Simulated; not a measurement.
# Si8Pt8, PBE: a self-consistent calculation at fixed positions

Program: an electronic-structure code (development build), plane waves with its own PAW datasets. The cell is strained, with displaced atoms. It was generated, and needn't be a real material.

## Input

Lengths are in Å, energies in eV and positions fractional. Keys for the starting density, mixing and convergence are left out.

```yaml
crystal:
  lattice:
    - [5.858228, -0.108873, 0.114268]
    - [-0.033351, 5.22661, 3.538691]
    - [0.171918, -5.305667, 3.661607]
  atoms:
    - { symbol: Si, position: [0.573745, 0.202659, 0.057232] }
    - { symbol: Si, position: [0.593474, 0.703644, 0.495103] }
    - { symbol: Si, position: [0.412532, 0.288265, 0.442606] }
    - { symbol: Si, position: [0.439873, 0.794854, 0.938684] }
    - { symbol: Si, position: [0.071706, 0.54743, 0.229713] }
    - { symbol: Si, position: [0.068494, 0.049091, 0.730606] }
    - { symbol: Si, position: [0.919083, 0.983882, 0.311248] }
    - { symbol: Si, position: [0.899094, 0.468606, 0.79219] }
    - { symbol: Pt, position: [0.206551, 0.137485, 0.127314] }
    - { symbol: Pt, position: [0.181699, 0.630728, 0.630195] }
    - { symbol: Pt, position: [0.813531, 0.376764, 0.371406] }
    - { symbol: Pt, position: [0.811419, 0.881774, 0.874604] }
    - { symbol: Pt, position: [0.698489, 0.622887, 0.119838] }
    - { symbol: Pt, position: [0.688075, 0.144242, 0.646256] }
    - { symbol: Pt, position: [0.308852, 0.87581, 0.388165] }
    - { symbol: Pt, position: [0.332226, 0.364815, 0.881434] }
kpoints:
  mp_grid: { grid: [3, 3, 3], shift: [0.0, 0.5, 0.5] }
magnetization:
  spin_polarized: false
scf:
  occupations: { method: fermi_dirac }
  lower_state_search: "off"
hamiltonian:
  pseudopotentials: { kind: paw }
  xc: pbe
basis:
  ecutwfc: 420
```

## Result

- Free energy: -105276.7094 eV per cell, -6579.7943 eV per atom (its zero depends on the PAW datasets)
- Energy extrapolated to zero smearing: -105276.6398 eV per cell
- Valence electrons: 176
- k-points at the start of the run: 14
- Spin: not polarised

Electrons near each atom are the smooth valence density's integral over a sphere (radii in Å: Si 1.40, Pt 1.40). The spheres may overlap, only waves up to 11 Å⁻¹ are summed, and the values aren't ionic charges.

| Atom | Electrons |
|---|---|
| Si 1 | 4.41 |
| Si 2 | 4.14 |
| Si 3 | 4.00 |
| Si 4 | 3.94 |
| Si 5 | 4.15 |
| Si 6 | 4.19 |
| Si 7 | 3.89 |
| Si 8 | 4.19 |
| Pt 9 | 17.65 |
| Pt 10 | 17.45 |
| Pt 11 | 17.67 |
| Pt 12 | 17.63 |
| Pt 13 | 17.60 |
| Pt 14 | 17.55 |
| Pt 15 | 17.46 |
| Pt 16 | 17.42 |

Long-wave Fourier components of the smooth valence density, as the integral over the cell of the density times exp(-iG·r), in electrons:

| h k l | d, Å | Re | Im |
|---|---|---|---|
| 0 0 1 | 6.000 | 1.42 | 1.33 |
| 0 1 0 | 5.881 | -0.78 | -3.26 |
| 1 0 0 | 5.852 | -1.66 | 1.64 |
| 0 1 -1 | 5.262 | 0.86 | -5.37 |
| 1 0 1 | 4.305 | -4.69 | 1.69 |
| 1 1 0 | 4.170 | -0.71 | 1.02 |
| 1 -1 0 | 4.127 | -0.55 | -6.19 |
| 1 0 -1 | 4.082 | -1.30 | 2.93 |
| 1 -1 1 | 3.988 | 36.0 | -2.11 |
| 1 1 -1 | 3.842 | 30.8 | -1.50 |
| 0 1 1 | 3.598 | 0.19 | -0.21 |
| 0 1 -2 | 3.180 | 0.13 | 1.41 |
| 0 2 -1 | 3.127 | -0.10 | 0.09 |
| 1 1 1 | 3.118 | -79.3 | 7.70 |

This state isn't known to be the ground state.
